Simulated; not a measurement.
# Cu2La2Se2O, PBE +U: a self-consistent calculation at fixed positions

Program: an electronic-structure code (development build), plane waves with its own PAW datasets. The cell is a crystal's, with a point defect. It was generated, and needn't be a real material.

## Input

Lengths are in Å, energies in eV and positions fractional. Keys for the starting density, mixing and convergence are left out.

```yaml
crystal:
  lattice:
    - [4.129908, -0.028711, 0.095168]
    - [-0.028711, 4.18554, 0.04653]
    - [0.205856, 0.100648, 9.002615]
  atoms:
    - { symbol: Cu, position: [0.218059, 0.758885, 0.522197], spin: 1.0 }
    - { symbol: Cu, position: [0.751542, 0.221657, 0.510039], spin: 1.0 }
    - { symbol: La, position: [0.288931, 0.30883, 0.147808] }
    - { symbol: La, position: [0.780434, 0.743304, 0.864162] }
    - { symbol: Se, position: [0.230809, 0.210627, 0.623699] }
    - { symbol: Se, position: [0.784727, 0.782679, 0.340117] }
    - { symbol: O, position: [0.237279, 0.746848, 0.005928] }
kpoints:
  mp_grid: { grid: [4, 4, 2], shift: [0.5, 0.5, 0.5] }
magnetization:
  spin_polarized: true
scf:
  occupations: { method: fermi_dirac, width: 0.0379 }
  lower_state_search: "off"
hamiltonian:
  pseudopotentials: { kind: paw }
  xc: pbe
  hubbard:
    projectors: all-electron-ortho-atomic
    sites: [{ species: Cu, l: d, u: 6.29, j: 0.93 }]
basis:
  ecutwfc: 420
```

## Result

- Free energy: -37261.2300 eV per cell, -5323.0329 eV per atom (its zero depends on the PAW datasets)
- Energy extrapolated to zero smearing: -37261.2279 eV per cell
- Valence electrons: 98
- k-points at the start of the run: 16
- Spin: collinear, with every site's spin moment under 0.01 μB

Electrons near each atom are the smooth valence density's integral over a sphere (radii in Å: Cu 1.40, La 1.40, Se 1.40, O 0.95). The spheres may overlap, only waves up to 11 Å⁻¹ are summed, and the values aren't ionic charges.

| Atom | Electrons |
|---|---|
| Cu 1 | 18.85 |
| Cu 2 | 18.77 |
| La 3 | 8.20 |
| La 4 | 8.18 |
| Se 5 | 15.45 |
| Se 6 | 15.09 |
| O 7 | 5.68 |

Long-wave Fourier components of the smooth valence density, as its integral over the cell times exp(-iG·r), in electrons:

| h k l | d, Å | Re | Im |
|---|---|---|---|
| 0 0 1 | 8.994 | -37.6 | 0.82 |
| 0 0 2 | 4.497 | 29.9 | -8.14 |
| 0 1 0 | 4.184 | 7.04 | 5.83 |
| 1 0 0 | 4.126 | 7.95 | -4.79 |
| 0 1 1 | 3.827 | 0.65 | 9.22 |
| 1 0 1 | 3.818 | 5.97 | -1.64 |
| 0 1 -1 | 3.761 | -18.1 | 5.60 |
| 1 0 -1 | 3.687 | -16.9 | -3.74 |
| 1 0 2 | 3.113 | -29.0 | -6.18 |
| 0 1 2 | 3.099 | -23.2 | 0.10 |
| 0 1 -2 | 3.029 | 28.2 | -0.06 |
| 0 0 3 | 2.998 | -11.9 | 15.6 |
| 1 0 -2 | 2.973 | 32.8 | -9.34 |
| 1 -1 0 | 2.960 | -3.76 | -3.17 |

This state isn't known to be the ground state.
